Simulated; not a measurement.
# Cu3SbS4, LDA: a self-consistent calculation at fixed positions

Program: an electronic-structure code (development build), plane waves with its own PAW datasets. The cell is a known structure type with other elements put in, at an estimated volume. It was generated, and needn't be a real material.

## Input

Lengths are in Å, energies in eV and positions fractional. Keys for the starting density, mixing and convergence are left out.

```yaml
crystal:
  lattice:
    - [0.0, 5.499698, 0.0]
    - [5.499698, 0.0, 0.0]
    - [2.749849, 2.749849, -5.479393]
  atoms:
    - { symbol: Cu, position: [0.5, 0.5, 0.0] }
    - { symbol: Sb, position: [0.0, 0.0, 0.0] }
    - { symbol: S, position: [0.61081, 0.61081, 0.26258] }
    - { symbol: S, position: [0.38919, 0.87339, 0.73742] }
    - { symbol: S, position: [0.12661, 0.12661, 0.26258] }
    - { symbol: S, position: [0.87339, 0.38919, 0.73742] }
    - { symbol: Cu, position: [0.75, 0.25, 0.5] }
    - { symbol: Cu, position: [0.25, 0.75, 0.5] }
kpoints:
  mp_grid: { grid: [4, 4, 4], shift: [0.0, 0.0, 0.0] }
magnetization:
  spin_polarized: false
scf:
  occupations: { method: fermi_dirac, width: 0.1186 }
  lower_state_search: "off"
hamiltonian:
  pseudopotentials: { kind: paw }
  xc: lda
basis:
  ecutwfc: 420
```

## Result

- Free energy: -29482.6450 eV per cell, -3685.3306 eV per atom (its zero depends on the PAW datasets)
- Energy extrapolated to zero smearing: -29482.5896 eV per cell
- Valence electrons: 96
- k-points at the start of the run: 13
- Spin: not polarised

Electrons near each atom are the smooth valence density's integral over a sphere (radii in Å: Cu 1.40, Sb 1.40, S 1.32). The spheres may overlap, only waves up to 11 Å⁻¹ are summed, and the values aren't ionic charges.

| Atom | Electrons |
|---|---|
| Cu 1 | 18.58 |
| Sb 2 | 13.14 |
| S 3 | 5.34 |
| S 4 | 5.34 |
| S 5 | 5.34 |
| S 6 | 5.34 |
| Cu 7 | 18.66 |
| Cu 8 | 18.66 |

Long-wave Fourier components of the smooth valence density, as its integral over the cell times exp(-iG·r), in electrons:

| h k l | d, Å | Re | Im |
|---|---|---|---|
| 0 0 1 | 5.479 | -6.53 | 0.00 |
| 0 1 0 | 4.915 | -5.82 | 0.00 |
| 0 1 1 | 4.915 | -5.82 | 0.00 |
| 1 0 0 | 4.915 | -5.82 | 0.00 |
| 1 0 1 | 4.915 | -5.82 | 0.00 |
| 1 1 1 | 3.889 | -5.59 | 0.00 |
| 1 -1 0 | 3.889 | -5.59 | 0.00 |
| 1 1 0 | 3.171 | 53.9 | -11.3 |
| 1 1 2 | 3.171 | 53.9 | 11.3 |
| 1 -1 1 | 3.171 | 53.9 | -11.3 |
| 1 -1 -1 | 3.171 | 53.9 | 11.3 |
| 0 1 2 | 3.043 | -5.44 | 0.00 |
| 0 1 -1 | 3.043 | -5.44 | 0.00 |
| 1 0 2 | 3.043 | -5.44 | 0.00 |

This state isn't known to be the ground state.
